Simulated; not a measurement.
# Er2Al2O8, BLYP: a self-consistent calculation at fixed positions

Program: an electronic-structure code (development build), plane waves with its own PAW datasets. The cell is a known structure type with other elements put in, then strained and with its atoms displaced. It was generated, and needn't be a real material.

## Input

Lengths are in Å, energies in eV and positions fractional. Keys for the starting density, mixing and convergence are left out.

```yaml
crystal:
  lattice:
    - [-3.357347, 3.342084, 2.910466]
    - [3.397143, -3.312672, 2.922329]
    - [3.338911, 3.294237, -2.876866]
  atoms:
    - { symbol: Er, position: [0.873099, 0.121714, 0.756738] }
    - { symbol: Er, position: [0.129381, 0.87317, 0.251941] }
    - { symbol: Al, position: [0.62581, 0.369596, 0.249125] }
    - { symbol: Al, position: [0.381071, 0.626447, 0.750571] }
    - { symbol: O, position: [0.282547, 0.214465, 0.073604] }
    - { symbol: O, position: [0.212901, 0.638309, 0.924629] }
    - { symbol: O, position: [0.640476, 0.216533, 0.420415] }
    - { symbol: O, position: [0.212518, 0.289527, 0.573001] }
    - { symbol: O, position: [0.709052, 0.780395, 0.920224] }
    - { symbol: O, position: [0.785202, 0.710839, 0.423118] }
    - { symbol: O, position: [0.352354, 0.781665, 0.570877] }
    - { symbol: O, position: [0.782762, 0.358177, 0.076823] }
kpoints:
  mp_grid: { grid: [4, 4, 4], shift: [0.5, 0.0, 0.5] }
magnetization:
  spin_polarized: false
scf:
  occupations: { method: fermi_dirac }
  lower_state_search: "off"
hamiltonian:
  pseudopotentials: { kind: paw }
  xc: blyp
basis:
  ecutwfc: 420
```

## Result

- Free energy: -29851.0465 eV per cell, -2487.5872 eV per atom (its zero depends on the PAW datasets)
- Energy extrapolated to zero smearing: -29850.5156 eV per cell
- Valence electrons: 98
- k-points at the start of the run: 32
- Spin: not polarised

Electrons near each atom are the smooth valence density's integral over a sphere (radii in Å: Er 1.40, Al 1.40, O 0.95). The spheres may overlap, only waves up to 11 Å⁻¹ are summed, and the values aren't ionic charges.

| Atom | Electrons |
|---|---|
| Er 1 | 20.16 |
| Er 2 | 20.17 |
| Al 3 | 9.35 |
| Al 4 | 9.20 |
| O 5 | 5.81 |
| O 6 | 5.80 |
| O 7 | 5.86 |
| O 8 | 5.79 |
| O 9 | 5.86 |
| O 10 | 5.78 |
| O 11 | 5.84 |
| O 12 | 5.85 |

Long-wave Fourier components of the smooth valence density, as its integral over the cell times exp(-iG·r), in electrons:

| h k l | d, Å | Re | Im |
|---|---|---|---|
| 1 -1 0 | 4.740 | -0.49 | 0.00 |
| 0 0 1 | 4.714 | 0.47 | -0.26 |
| 0 1 0 | 4.439 | 18.0 | 0.34 |
| 1 0 0 | 4.403 | 18.0 | -0.28 |
| 1 0 -1 | 4.380 | 18.8 | 0.55 |
| 0 1 -1 | 4.359 | -17.2 | -1.09 |
| 1 -1 -1 | 3.368 | 40.5 | -0.18 |
| 1 -1 1 | 3.318 | -39.7 | 1.89 |
| 1 1 -1 | 2.916 | 0.94 | 0.04 |
| 0 1 1 | 2.683 | 8.75 | -0.44 |
| 1 -2 0 | 2.683 | -9.14 | 0.58 |
| 2 -1 -1 | 2.667 | 8.53 | -0.02 |
| 1 0 1 | 2.663 | -8.85 | 0.89 |
| 2 -1 0 | 2.659 | -9.04 | 0.79 |

This state isn't known to be the ground state.
